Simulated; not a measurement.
# PdRb2Br6, r2SCAN: a self-consistent calculation at fixed positions

Program: an electronic-structure code (development build), plane waves with its own PAW datasets. The cell is a slab in vacuum. It was generated, and needn't be a real material.

## Input

Lengths are in Å, energies in eV and positions fractional. Keys for the starting density, mixing and convergence are left out.

```yaml
crystal:
  lattice:
    - [6.953915, 0.0, 0.0]
    - [3.38625, 6.082352, 0.0]
    - [0.0, 0.0, 21.24040988]
  atoms:
    - { symbol: Pd, position: [0.065414, 0.031162, 0.4001806] }
    - { symbol: Rb, position: [0.360062, 0.375153, 0.4618057] }
    - { symbol: Rb, position: [0.005036, 0.042695, 0.5998194] }
    - { symbol: Br, position: [0.362756, 0.880981, 0.46417598] }
    - { symbol: Br, position: [0.506421, 0.534151, 0.5951141] }
    - { symbol: Br, position: [0.01036, 0.55653, 0.59209692] }
    - { symbol: Br, position: [0.863097, 0.887421, 0.46774435] }
    - { symbol: Br, position: [0.86202, 0.363573, 0.46469263] }
    - { symbol: Br, position: [0.497176, 0.050437, 0.59861555] }
kpoints:
  mp_grid: { grid: [3, 3, 1], shift: [0.5, 0.5, 0.0] }
magnetization:
  spin_polarized: false
scf:
  occupations: { method: fermi_dirac, width: 0.0731 }
  lower_state_search: "off"
hamiltonian:
  pseudopotentials: { kind: paw }
  xc: r2scan
efield:
  axis: 3
  dipole_correction: true
basis:
  ecutwfc: 500
```

## Result

- Free energy: -30303.9345 eV per cell, -3367.1038 eV per atom (its zero depends on the PAW datasets)
- Energy extrapolated to zero smearing: -30303.8362 eV per cell
- Valence electrons: 78
- k-points at the start of the run: 5
- Spin: not polarised

Electrons near each atom are the smooth valence density's integral over a sphere (radii in Å: Pd 1.40, Rb 1.40, Br 1.40). The spheres may overlap, only waves up to 11 Å⁻¹ are summed, and the values aren't ionic charges.

| Atom | Electrons |
|---|---|
| Pd 1 | 17.26 |
| Rb 2 | 7.46 |
| Rb 3 | 7.46 |
| Br 4 | 6.18 |
| Br 5 | 5.91 |
| Br 6 | 5.91 |
| Br 7 | 6.03 |
| Br 8 | 6.06 |
| Br 9 | 5.92 |

Long-wave Fourier components of the smooth valence density, as its integral over the cell times exp(-iG·r), in electrons:

| h k l | d, Å | Re | Im |
|---|---|---|---|
| 0 0 1 | 21.240 | -67.4 | -0.06 |
| 0 0 2 | 10.620 | 40.4 | 2.21 |
| 0 0 3 | 7.080 | -8.73 | -6.79 |
| 0 1 0 | 6.082 | 16.6 | -5.26 |
| 1 0 0 | 6.076 | 15.1 | -7.90 |
| 1 1 0 | 5.998 | 15.0 | -7.11 |
| 0 1 1 | 5.847 | -15.1 | -3.38 |
| 0 1 -1 | 5.847 | -11.2 | 12.3 |
| 1 0 1 | 5.841 | -15.9 | -0.95 |
| 1 0 -1 | 5.841 | -8.29 | 14.0 |
| 1 1 1 | 5.772 | -17.3 | -1.20 |
| 1 1 -1 | 5.772 | -6.89 | 12.1 |
| 0 0 4 | 5.310 | -15.4 | 12.1 |
| 0 1 2 | 5.278 | 7.61 | 10.1 |

This state isn't known to be the ground state.
